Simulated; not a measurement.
# Sr2V2O6, r2SCAN: a self-consistent calculation at fixed positions

Program: an electronic-structure code (development build), plane waves with its own PAW datasets. The cell matches entry 1512117 of the Crystallography Open Database, at 1.034 times its volume per atom.

## Input

Lengths are in Å, energies in eV and positions fractional. Keys for the starting density, mixing and convergence are left out.

```yaml
crystal:
  lattice:
    - [3.88337298, 0.0, 0.0]
    - [0.0, 3.88337298, 0.0]
    - [0.0, 0.0, 7.76674596]
  atoms:
    - { symbol: Sr, position: [0.5, 0.5, 0.25] }
    - { symbol: Sr, position: [0.5, 0.5, 0.75] }
    - { symbol: V, position: [0.0, 0.0, 0.0], spin: 3.0 }
    - { symbol: V, position: [0.0, 0.0, 0.5], spin: 0.0 }
    - { symbol: O, position: [0.5, 0.0, 0.0] }
    - { symbol: O, position: [0.5, 0.0, 0.5] }
    - { symbol: O, position: [0.0, 0.5, 0.0] }
    - { symbol: O, position: [0.0, 0.5, 0.5] }
    - { symbol: O, position: [0.0, 0.0, 0.25] }
    - { symbol: O, position: [0.0, 0.0, 0.75] }
kpoints:
  mp_grid: { grid: [5, 5, 3], shift: [0.0, 0.0, 0.0] }
magnetization:
  spin_polarized: true
scf:
  occupations: { method: fermi_dirac }
hamiltonian:
  pseudopotentials: { kind: paw }
  xc: r2scan
basis:
  ecutwfc: 500
```

## Result

- Free energy: -16370.6437 eV per cell, -1637.0644 eV per atom (its zero depends on the PAW datasets)
- Valence electrons: 82
- Spin: collinear
- Total spin moment of the cell: about 2.0 μB

Electrons near each atom are the smooth valence density's integral over a sphere (radii in Å: Sr 1.40, V 1.40, O 0.95). The spheres may overlap, only waves up to 11 Å⁻¹ are summed, and the values aren't ionic charges. The spin moments are the program's own, from other spheres that don't overlap.

| Atom | Electrons | Spin moment, μB |
|---|---|---|
| Sr 1 | 8.05 | 0.00 |
| Sr 2 | 8.05 | 0.00 |
| V 3 | 13.24 | 0.83 |
| V 4 | 13.24 | 0.83 |
| O 5 | 5.75 | -0.03 |
| O 6 | 5.75 | -0.03 |
| O 7 | 5.75 | -0.03 |
| O 8 | 5.75 | -0.03 |
| O 9 | 5.75 | -0.04 |
| O 10 | 5.75 | -0.04 |

Long-wave Fourier components of the smooth valence density, as its integral over the cell times exp(-iG·r), in electrons:

| h k l | d, Å | Re | Im |
|---|---|---|---|
| 0 0 2 | 3.883 | 17.3 | 0.00 |
| 0 1 0 | 3.883 | 17.3 | 0.00 |
| 1 0 0 | 3.883 | 17.3 | 0.00 |
| 0 1 2 | 2.746 | 15.0 | 0.00 |
| 0 1 -2 | 2.746 | 15.0 | 0.00 |
| 1 0 2 | 2.746 | 15.0 | 0.00 |
| 1 0 -2 | 2.746 | 15.0 | 0.00 |
| 1 1 0 | 2.746 | 15.0 | 0.00 |
| 1 -1 0 | 2.746 | 15.0 | 0.00 |
| 1 1 2 | 2.242 | -14.3 | 0.00 |
| 1 1 -2 | 2.242 | -14.3 | 0.00 |
| 1 -1 2 | 2.242 | -14.3 | 0.00 |
| 1 -1 -2 | 2.242 | -14.3 | 0.00 |
| 0 0 4 | 1.942 | 32.6 | 0.00 |

This state isn't known to be the ground state.
